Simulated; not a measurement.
# Ba2Au4S4, PBE0: a self-consistent calculation at fixed positions

Program: an electronic-structure code (development build), plane waves with its own PAW datasets. The cell is strained, with displaced atoms. It was generated, and needn't be a real material.

## Input

Lengths are in Å, energies in eV and positions fractional. Keys for the starting density, mixing and convergence are left out.

```yaml
crystal:
  lattice:
    - [-0.103588, 6.204185, 0.259294]
    - [6.501569, -0.103588, 0.019711]
    - [3.179267, 2.790847, -6.280981]
  atoms:
    - { symbol: Ba, position: [0.395578, 0.602384, 0.759763] }
    - { symbol: Ba, position: [0.613066, 0.370636, 0.247817] }
    - { symbol: Au, position: [0.970161, 0.459672, 0.533102] }
    - { symbol: Au, position: [0.549791, 0.025101, 0.953209] }
    - { symbol: Au, position: [0.989219, 0.005185, 0.511372] }
    - { symbol: Au, position: [0.998251, 0.998204, 0.003011] }
    - { symbol: S, position: [0.142495, 0.375009, 0.246456] }
    - { symbol: S, position: [0.405576, 0.14358, 0.764926] }
    - { symbol: S, position: [0.843257, 0.614742, 0.757559] }
    - { symbol: S, position: [0.615557, 0.846341, 0.290335] }
kpoints:
  mp_grid: { grid: [2, 2, 2], shift: [0, 0, 0] }
magnetization:
  spin_polarized: false
scf:
  occupations: { method: fermi_dirac, width: 0.0124 }
hamiltonian:
  pseudopotentials: { kind: paw }
  xc: pbe0
basis:
  ecutwfc: 420
```

## Result

The hybrid ran on the mesh above. Its free energy and density were then corrected to a 3×3×3 mesh, by adding the change that a PBE run showed between the two meshes.

- Free energy: -68122.1055 eV per cell, -6812.2105 eV per atom (its zero depends on the PAW datasets)
- Valence electrons: 120
- k-points at the start of the run: 8
- Spin: not polarised

Electrons near each atom are the smooth valence density's integral over a sphere (radii in Å: Ba 1.40, Au 1.40, S 1.32). The spheres may overlap, only waves up to 11 Å⁻¹ are summed, and the values aren't ionic charges.

| Atom | Electrons |
|---|---|
| Ba 1 | 7.40 |
| Ba 2 | 7.35 |
| Au 3 | 17.95 |
| Au 4 | 18.48 |
| Au 5 | 17.91 |
| Au 6 | 17.80 |
| S 7 | 5.53 |
| S 8 | 6.53 |
| S 9 | 5.60 |
| S 10 | 5.37 |

Long-wave Fourier components of the smooth valence density, as its integral over the cell times exp(-iG·r), in electrons:

| h k l | d, Å | Re | Im |
|---|---|---|---|
| 0 0 1 | 6.404 | -0.27 | 9.37 |
| 0 1 0 | 5.815 | 21.5 | -7.99 |
| 0 1 1 | 5.776 | 23.5 | 2.74 |
| 1 0 0 | 5.759 | 20.6 | 10.5 |
| 1 0 1 | 5.399 | -25.4 | -1.63 |
| 1 -1 0 | 4.556 | 3.33 | 4.66 |
| 1 1 1 | 4.409 | 0.51 | 7.14 |
| 1 -1 -1 | 3.813 | -3.36 | 4.24 |
| 1 1 0 | 3.745 | -1.52 | 1.36 |
| 1 0 -1 | 3.657 | -27.5 | 0.92 |
| 1 -1 1 | 3.620 | 4.20 | -6.78 |
| 0 1 -1 | 3.582 | 28.4 | -0.38 |
| 0 1 2 | 3.555 | 31.4 | 6.80 |
| 1 1 2 | 3.527 | 3.98 | -5.76 |

This state isn't known to be the ground state.
